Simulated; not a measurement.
# V2Rb2Br6, r2SCAN: a self-consistent calculation at fixed positions

Program: an electronic-structure code (development build), plane waves with its own PAW datasets. The cell is a slab in vacuum. It was generated, and needn't be a real material.

## Input

Lengths are in Å, energies in eV and positions fractional. Keys for the starting density, mixing and convergence are left out.

```yaml
crystal:
  lattice:
    - [6.251999, 0.0, 0.0]
    - [-0.069625, -7.401942, 0.0]
    - [0.0, 0.0, 21.45142214]
  atoms:
    - { symbol: V, position: [0.994625, 0.800544, 0.51855727], spin: 2.0 }
    - { symbol: V, position: [0.529334, 0.696971, 0.50080589], spin: -2.0 }
    - { symbol: Rb, position: [0.742071, 0.263449, 0.60375588] }
    - { symbol: Rb, position: [0.28205, 0.228753, 0.40163415] }
    - { symbol: Br, position: [0.253738, 0.01236, 0.54968933] }
    - { symbol: Br, position: [0.7286, 0.961768, 0.44650702] }
    - { symbol: Br, position: [0.25969, 0.755067, 0.39624413] }
    - { symbol: Br, position: [0.758255, 0.494232, 0.45430673] }
    - { symbol: Br, position: [0.279782, 0.439269, 0.54714968] }
    - { symbol: Br, position: [0.707859, 0.748437, 0.58737597] }
kpoints:
  mp_grid: { grid: [3, 3, 1], shift: [0.5, 0.0, 0.0] }
magnetization:
  spin_polarized: true
scf:
  occupations: { method: gaussian, width: 0.2749 }
hamiltonian:
  pseudopotentials: { kind: paw }
  xc: r2scan
efield:
  axis: 3
  dipole_correction: true
basis:
  ecutwfc: 500
```

## Result

- Free energy: -29159.7088 eV per cell, -2915.9709 eV per atom (its zero depends on the PAW datasets)
- Energy extrapolated to zero smearing: -29159.7088 eV per cell
- Valence electrons: 86
- k-points at the start of the run: 5
- Spin: collinear
- Total spin moment of the cell: about 0.0 μB

Electrons near each atom are the smooth valence density's integral over a sphere (radii in Å: V 1.40, Rb 1.40, Br 1.40). The spheres may overlap, only waves up to 11 Å⁻¹ are summed, and the values aren't ionic charges. The spin moments are the program's own, from other spheres that don't overlap.

| Atom | Electrons | Spin moment, μB |
|---|---|---|
| V 1 | 12.03 | 2.29 |
| V 2 | 12.34 | -2.15 |
| Rb 3 | 7.44 | 0.00 |
| Rb 4 | 7.44 | 0.00 |
| Br 5 | 6.22 | 0.02 |
| Br 6 | 6.17 | 0.00 |
| Br 7 | 6.09 | -0.01 |
| Br 8 | 6.23 | -0.03 |
| Br 9 | 6.13 | 0.00 |
| Br 10 | 6.43 | 0.00 |

Long-wave Fourier components of the smooth valence density, as the integral over the cell of the density times exp(-iG·r), in electrons:

| h k l | d, Å | Re | Im |
|---|---|---|---|
| 0 0 1 | 21.451 | -77.5 | 1.04 |
| 0 0 2 | 10.726 | 55.8 | -2.45 |
| 0 1 0 | 7.402 | 0.51 | 18.4 |
| 0 0 3 | 7.151 | -29.8 | 4.23 |
| 0 1 1 | 6.997 | 0.43 | -19.5 |
| 0 1 -1 | 6.997 | -0.98 | -18.1 |
| 1 0 0 | 6.252 | -5.18 | 2.35 |
| 0 1 2 | 6.092 | -0.69 | 20.6 |
| 0 1 -2 | 6.092 | -0.02 | 18.8 |
| 1 0 1 | 6.002 | -3.17 | -1.44 |
| 1 0 -1 | 6.002 | 12.1 | -3.63 |
| 1 0 2 | 5.401 | 7.44 | 0.83 |
| 1 0 -2 | 5.401 | -12.8 | 4.99 |
| 0 0 4 | 5.363 | 8.96 | -5.98 |

This state isn't known to be the ground state.
